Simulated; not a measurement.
# TlFe2O2H4, PBE: a self-consistent calculation at fixed positions

Program: an electronic-structure code (development build), plane waves with its own PAW datasets. The cell is a known structure type with other elements put in, at an estimated volume. It was generated, and needn't be a real material.

## Input

Lengths are in Å, energies in eV and positions fractional. Keys for the starting density, mixing and convergence are left out.

```yaml
crystal:
  lattice:
    - [3.443717, 4.060556, 0.0]
    - [3.443717, -4.060556, 0.0]
    - [0.450456, 0.0, -3.375999]
  atoms:
    - { symbol: Tl, position: [0.0, 0.0, 0.0] }
    - { symbol: Fe, position: [0.2385, 0.2385, 0.4384] }
    - { symbol: Fe, position: [0.7615, 0.7615, 0.5616] }
    - { symbol: O, position: [0.2396, 0.7604, 0.0] }
    - { symbol: O, position: [0.7604, 0.2396, 0.0] }
    - { symbol: H, position: [0.399, 0.781, 0.861] }
    - { symbol: H, position: [0.219, 0.601, 0.139] }
    - { symbol: H, position: [0.601, 0.219, 0.139] }
    - { symbol: H, position: [0.781, 0.399, 0.861] }
kpoints:
  mp_grid: { grid: [4, 4, 5], shift: [0.0, 0.0, 0.5] }
magnetization:
  spin_polarized: false
scf:
  occupations: { method: cold, width: 0.1359 }
  lower_state_search: "off"
hamiltonian:
  pseudopotentials: { kind: paw }
  xc: pbe
basis:
  ecutwfc: 420
```

## Result

- Free energy: -21587.9735 eV per cell, -2398.6637 eV per atom (its zero depends on the PAW datasets)
- Energy extrapolated to zero smearing: -21587.9791 eV per cell
- Valence electrons: 61
- k-points at the start of the run: 27
- Spin: not polarised

Electrons near each atom are the smooth valence density's integral over a sphere (radii in Å: Tl 1.40, Fe 1.40, O 0.95, H 0.66). The spheres may overlap, only waves up to 11 Å⁻¹ are summed, and the values aren't ionic charges.

| Atom | Electrons |
|---|---|
| Tl 1 | 12.33 |
| Fe 2 | 15.62 |
| Fe 3 | 15.62 |
| O 4 | 6.19 |
| O 5 | 6.19 |
| H 6 | 1.19 |
| H 7 | 1.19 |
| H 8 | 1.19 |
| H 9 | 1.19 |

Long-wave Fourier components of the smooth valence density, as its integral over the cell times exp(-iG·r), in electrons:

| h k l | d, Å | Re | Im |
|---|---|---|---|
| 0 1 0 | 5.226 | 12.1 | 0.00 |
| 1 0 0 | 5.226 | 12.1 | 0.00 |
| 1 -1 0 | 4.061 | 23.2 | 0.00 |
| 1 1 0 | 3.413 | -5.86 | 0.00 |
| 0 0 1 | 3.376 | -3.82 | 0.00 |
| 0 1 1 | 2.976 | -3.55 | 0.00 |
| 1 0 1 | 2.976 | -3.55 | 0.00 |
| 0 1 -1 | 2.713 | 13.1 | 0.00 |
| 1 0 -1 | 2.713 | 13.1 | 0.00 |
| 0 2 0 | 2.613 | -23.7 | 0.00 |
| 2 0 0 | 2.613 | -23.7 | 0.00 |
| 1 -1 1 | 2.596 | -22.5 | 0.00 |
| 1 -1 -1 | 2.596 | -22.5 | 0.00 |
| 1 1 1 | 2.577 | 33.2 | 0.00 |

This state isn't known to be the ground state.
